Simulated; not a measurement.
# Ge2Rh3Ce, r2SCAN: a self-consistent calculation at fixed positions

Program: an electronic-structure code (development build), plane waves with its own PAW datasets. The cell is a known structure type with other elements put in, then strained and with its atoms displaced. It was generated, and needn't be a real material.

## Input

Lengths are in Å, energies in eV and positions fractional. Keys for the starting density, mixing and convergence are left out.

```yaml
crystal:
  lattice:
    - [2.823053, 4.979125, -0.010193]
    - [-2.967639, 5.062602, 0.064721]
    - [-0.042027, 0.017662, 3.364186]
  atoms:
    - { symbol: Ge, position: [0.328863, 0.319128, 0.993234] }
    - { symbol: Ge, position: [0.651065, 0.663896, 0.030428] }
    - { symbol: Rh, position: [0.503371, 0.474349, 0.47974] }
    - { symbol: Rh, position: [0.507937, 0.998255, 0.450441] }
    - { symbol: Rh, position: [0.991863, 0.487039, 0.532] }
    - { symbol: Ce, position: [0.964937, 0.003375, 0.993645] }
kpoints:
  mp_grid: { grid: [4, 4, 5], shift: [0.5, 0.0, 0.5] }
magnetization:
  spin_polarized: false
scf:
  occupations: { method: fermi_dirac }
  lower_state_search: standard
hamiltonian:
  pseudopotentials: { kind: paw }
  xc: r2scan
basis:
  ecutwfc: 500
```

## Result

- Free energy: -34444.5238 eV per cell, -5740.7540 eV per atom (its zero depends on the PAW datasets)
- Energy extrapolated to zero smearing: -34444.3819 eV per cell
- Valence electrons: 91
- k-points at the start of the run: 40
- Spin: not polarised

Electrons near each atom are the smooth valence density's integral over a sphere (radii in Å: Ge 1.40, Rh 1.40, Ce 1.40). The spheres may overlap, only waves up to 11 Å⁻¹ are summed, and the values aren't ionic charges.

| Atom | Electrons |
|---|---|
| Ge 1 | 14.00 |
| Ge 2 | 13.86 |
| Rh 3 | 16.69 |
| Rh 4 | 16.77 |
| Rh 5 | 16.66 |
| Ce 6 | 9.29 |

Long-wave Fourier components of the smooth valence density, as its integral over the cell times exp(-iG·r), in electrons:

| h k l | d, Å | Re | Im |
|---|---|---|---|
| 0 1 0 | 5.077 | -17.1 | -4.12 |
| 1 1 0 | 5.019 | -18.2 | 0.91 |
| 1 0 0 | 4.953 | -18.9 | 2.76 |
| 0 0 1 | 3.363 | -8.54 | -4.10 |
| 1 2 0 | 2.933 | 12.6 | 3.38 |
| 1 -1 0 | 2.894 | 12.3 | 0.30 |
| 2 1 0 | 2.861 | 12.0 | 1.03 |
| 0 1 1 | 2.840 | 7.55 | -1.40 |
| 1 1 1 | 2.807 | 2.80 | -0.17 |
| 1 0 -1 | 2.804 | 2.02 | -8.59 |
| 1 1 -1 | 2.781 | 5.50 | -1.06 |
| 0 1 -1 | 2.769 | 3.48 | 4.58 |
| 1 0 1 | 2.761 | 5.52 | 6.32 |
| 0 2 0 | 2.539 | 20.3 | 3.39 |

This state isn't known to be the ground state.
